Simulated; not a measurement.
# Tl2N6Rb2, PBE: a self-consistent calculation at fixed positions

Program: an electronic-structure code (development build), plane waves with its own PAW datasets. The cell is a known structure type with other elements put in, at an estimated volume. It was generated, and needn't be a real material.

## Input

Lengths are in Å, energies in eV and positions fractional. Keys for the starting density, mixing and convergence are left out.

```yaml
crystal:
  lattice:
    - [7.017343, 0.0, 0.0]
    - [0.0, 6.097568, 0.0]
    - [-1.433469, 0.0, 4.889413]
  atoms:
    - { symbol: Tl, position: [0.1205, 0.25, 0.0738] }
    - { symbol: Tl, position: [0.8795, 0.75, 0.9262] }
    - { symbol: "N", position: [0.1256, 0.25, 0.6761] }
    - { symbol: "N", position: [0.8744, 0.75, 0.3239] }
    - { symbol: "N", position: [0.3233, 0.0062, 0.1878] }
    - { symbol: "N", position: [0.6767, 0.5062, 0.8122] }
    - { symbol: "N", position: [0.6767, 0.9938, 0.8122] }
    - { symbol: "N", position: [0.3233, 0.4938, 0.1878] }
    - { symbol: Rb, position: [0.7057, 0.25, 0.3257] }
    - { symbol: Rb, position: [0.2943, 0.75, 0.6743] }
kpoints:
  mp_grid: { grid: [3, 3, 4], shift: [0.5, 0.0, 0.0] }
magnetization:
  spin_polarized: false
scf:
  occupations: { method: fermi_dirac }
  lower_state_search: "off"
hamiltonian:
  pseudopotentials: { kind: paw }
  xc: pbe
basis:
  ecutwfc: 420
```

## Result

- Free energy: -31700.6513 eV per cell, -3170.0651 eV per atom (its zero depends on the PAW datasets)
- Energy extrapolated to zero smearing: -31700.3232 eV per cell
- Valence electrons: 74
- k-points at the start of the run: 14
- Spin: not polarised

Electrons near each atom are the smooth valence density's integral over a sphere (radii in Å: Tl 1.40, N 1.02, Rb 1.40). The spheres may overlap, only waves up to 11 Å⁻¹ are summed, and the values aren't ionic charges.

| Atom | Electrons |
|---|---|
| Tl 1 | 11.69 |
| Tl 2 | 11.69 |
| N 3 | 4.39 |
| N 4 | 4.39 |
| N 5 | 4.40 |
| N 6 | 4.40 |
| N 7 | 4.40 |
| N 8 | 4.40 |
| Rb 9 | 7.48 |
| Rb 10 | 7.48 |

Long-wave Fourier components of the smooth valence density, as its integral over the cell times exp(-iG·r), in electrons:

| h k l | d, Å | Re | Im |
|---|---|---|---|
| 1 0 0 | 6.734 | 10.3 | 0.00 |
| 0 0 1 | 4.889 | 14.3 | 0.00 |
| 1 0 -1 | 4.623 | 12.2 | 0.00 |
| 1 1 0 | 4.520 | -7.66 | 0.00 |
| 1 -1 0 | 4.520 | 7.66 | 0.00 |
| 0 1 1 | 3.814 | -10.6 | 0.00 |
| 0 1 -1 | 3.814 | 10.6 | 0.00 |
| 1 1 -1 | 3.684 | -14.7 | 0.00 |
| 1 -1 -1 | 3.684 | 14.7 | 0.00 |
| 1 0 1 | 3.514 | 2.76 | 0.00 |
| 2 0 0 | 3.367 | -16.0 | 0.00 |
| 2 0 -1 | 3.230 | -4.30 | 0.00 |
| 0 2 0 | 3.049 | -15.6 | 0.00 |
| 1 1 1 | 3.045 | -8.21 | 0.00 |

This state isn't known to be the ground state.
